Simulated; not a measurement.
# NiMn3Te, PBE: a self-consistent calculation at fixed positions

Program: an electronic-structure code (development build), plane waves with its own PAW datasets. The cell is a known structure type with other elements put in, at an estimated volume. It was generated, and needn't be a real material.

## Input

Lengths are in Å, energies in eV and positions fractional. Keys for the starting density, mixing and convergence are left out.

```yaml
crystal:
  lattice:
    - [4.378435, 0.0, 0.0]
    - [0.0, 4.378435, 0.0]
    - [0.0, 0.0, 4.378435]
  atoms:
    - { symbol: Ni, position: [0.0, 0.0, 0.0] }
    - { symbol: Mn, position: [0.0, 0.5, 0.5] }
    - { symbol: Mn, position: [0.5, 0.0, 0.5] }
    - { symbol: Mn, position: [0.5, 0.5, 0.0] }
    - { symbol: Te, position: [0.5, 0.5, 0.5] }
kpoints:
  mp_grid: { grid: [4, 4, 4], shift: [0.0, 0.0, 0.0] }
magnetization:
  spin_polarized: false
scf:
  occupations: { method: fermi_dirac }
  lower_state_search: "off"
hamiltonian:
  pseudopotentials: { kind: paw }
  xc: pbe
basis:
  ecutwfc: 420
```

## Result

- Free energy: -24505.6160 eV per cell, -4901.1232 eV per atom (its zero depends on the PAW datasets)
- Energy extrapolated to zero smearing: -24505.4244 eV per cell
- Valence electrons: 79
- k-points at the start of the run: 10
- Spin: not polarised

Electrons near each atom are the smooth valence density's integral over a sphere (radii in Å: Ni 1.38, Mn 1.40, Te 1.40). The spheres may overlap, only waves up to 11 Å⁻¹ are summed, and the values aren't ionic charges.

| Atom | Electrons |
|---|---|
| Ni 1 | 16.96 |
| Mn 2 | 14.89 |
| Mn 3 | 14.89 |
| Mn 4 | 14.89 |
| Te 5 | 15.66 |

Long-wave Fourier components of the smooth valence density, as its integral over the cell times exp(-iG·r), in electrons:

| h k l | d, Å | Re | Im |
|---|---|---|---|
| 0 0 1 | 4.378 | -8.93 | 0.00 |
| 0 1 0 | 4.378 | -8.93 | 0.00 |
| 1 0 0 | 4.378 | -8.93 | 0.00 |
| 0 1 1 | 3.096 | 12.8 | 0.00 |
| 0 1 -1 | 3.096 | 12.8 | 0.00 |
| 1 0 1 | 3.096 | 12.8 | 0.00 |
| 1 0 -1 | 3.096 | 12.8 | 0.00 |
| 1 1 0 | 3.096 | 12.8 | 0.00 |
| 1 -1 0 | 3.096 | 12.8 | 0.00 |
| 1 1 1 | 2.528 | 32.1 | 0.00 |
| 1 1 -1 | 2.528 | 32.1 | 0.00 |
| 1 -1 1 | 2.528 | 32.1 | 0.00 |
| 1 -1 -1 | 2.528 | 32.1 | 0.00 |
| 0 0 2 | 2.189 | 42.6 | 0.00 |

This state isn't known to be the ground state.
